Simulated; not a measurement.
# F6Rb2Hg, BLYP: a self-consistent calculation at fixed positions

Program: an electronic-structure code (development build), plane waves with its own PAW datasets. The cell is a crystal's, with a point defect. It was generated, and needn't be a real material.

## Input

Lengths are in Å, energies in eV and positions fractional. Keys for the starting density, mixing and convergence are left out.

```yaml
crystal:
  lattice:
    - [0.054068, 4.612409, 4.676757]
    - [4.699354, 0.114797, 4.616028]
    - [4.756937, 4.609262, 0.057215]
  atoms:
    - { symbol: F, position: [0.754336, 0.256077, 0.234284] }
    - { symbol: F, position: [0.24598, 0.770963, 0.212314] }
    - { symbol: F, position: [0.228343, 0.764748, 0.755887] }
    - { symbol: F, position: [0.774047, 0.228594, 0.780789] }
    - { symbol: F, position: [0.240615, 0.224273, 0.743439] }
    - { symbol: F, position: [0.758749, 0.775314, 0.235101] }
    - { symbol: Rb, position: [0.252673, 0.250311, 0.251856] }
    - { symbol: Rb, position: [0.751563, 0.756179, 0.750318] }
    - { symbol: Hg, position: [0.00193, 0.019445, 0.997736] }
kpoints:
  mp_grid: { grid: [4, 4, 4], shift: [0.0, 0.0, 0.0] }
magnetization:
  spin_polarized: false
scf:
  occupations: { method: fermi_dirac }
  lower_state_search: "off"
hamiltonian:
  pseudopotentials: { kind: paw }
  xc: blyp
basis:
  ecutwfc: 420
```

## Result

- Free energy: -25264.5154 eV per cell, -2807.1684 eV per atom (its zero depends on the PAW datasets)
- Energy extrapolated to zero smearing: -25264.3974 eV per cell
- Valence electrons: 80
- k-points at the start of the run: 36
- Spin: not polarised

Electrons near each atom are the smooth valence density's integral over a sphere (radii in Å: F 0.96, Rb 1.40, Hg 1.40). The spheres may overlap, only waves up to 11 Å⁻¹ are summed, and the values aren't ionic charges.

| Atom | Electrons |
|---|---|
| F 1 | 6.58 |
| F 2 | 6.58 |
| F 3 | 6.56 |
| F 4 | 6.60 |
| F 5 | 6.61 |
| F 6 | 6.56 |
| Rb 7 | 7.41 |
| Rb 8 | 7.41 |
| Hg 9 | 18.55 |

Long-wave Fourier components of the smooth valence density, as its integral over the cell times exp(-iG·r), in electrons:

| h k l | d, Å | Re | Im |
|---|---|---|---|
| 1 1 1 | 5.426 | 21.3 | -1.86 |
| 1 0 0 | 5.342 | 19.5 | -0.21 |
| 0 0 1 | 5.335 | 20.5 | 0.33 |
| 0 1 0 | 5.247 | 20.8 | -1.98 |
| 0 1 1 | 4.700 | 15.9 | 0.25 |
| 1 1 0 | 4.617 | 16.4 | -2.66 |
| 1 0 1 | 4.551 | 16.9 | 2.76 |
| 1 1 2 | 3.310 | 11.6 | -0.68 |
| 1 0 -1 | 3.296 | 11.0 | -0.88 |
| 1 2 1 | 3.292 | 11.3 | -4.42 |
| 2 1 1 | 3.284 | 11.7 | -1.06 |
| 1 -1 0 | 3.231 | 11.1 | 0.85 |
| 0 1 -1 | 3.200 | 11.4 | -2.01 |
| 1 2 2 | 2.846 | 16.5 | -2.24 |

This state isn't known to be the ground state.
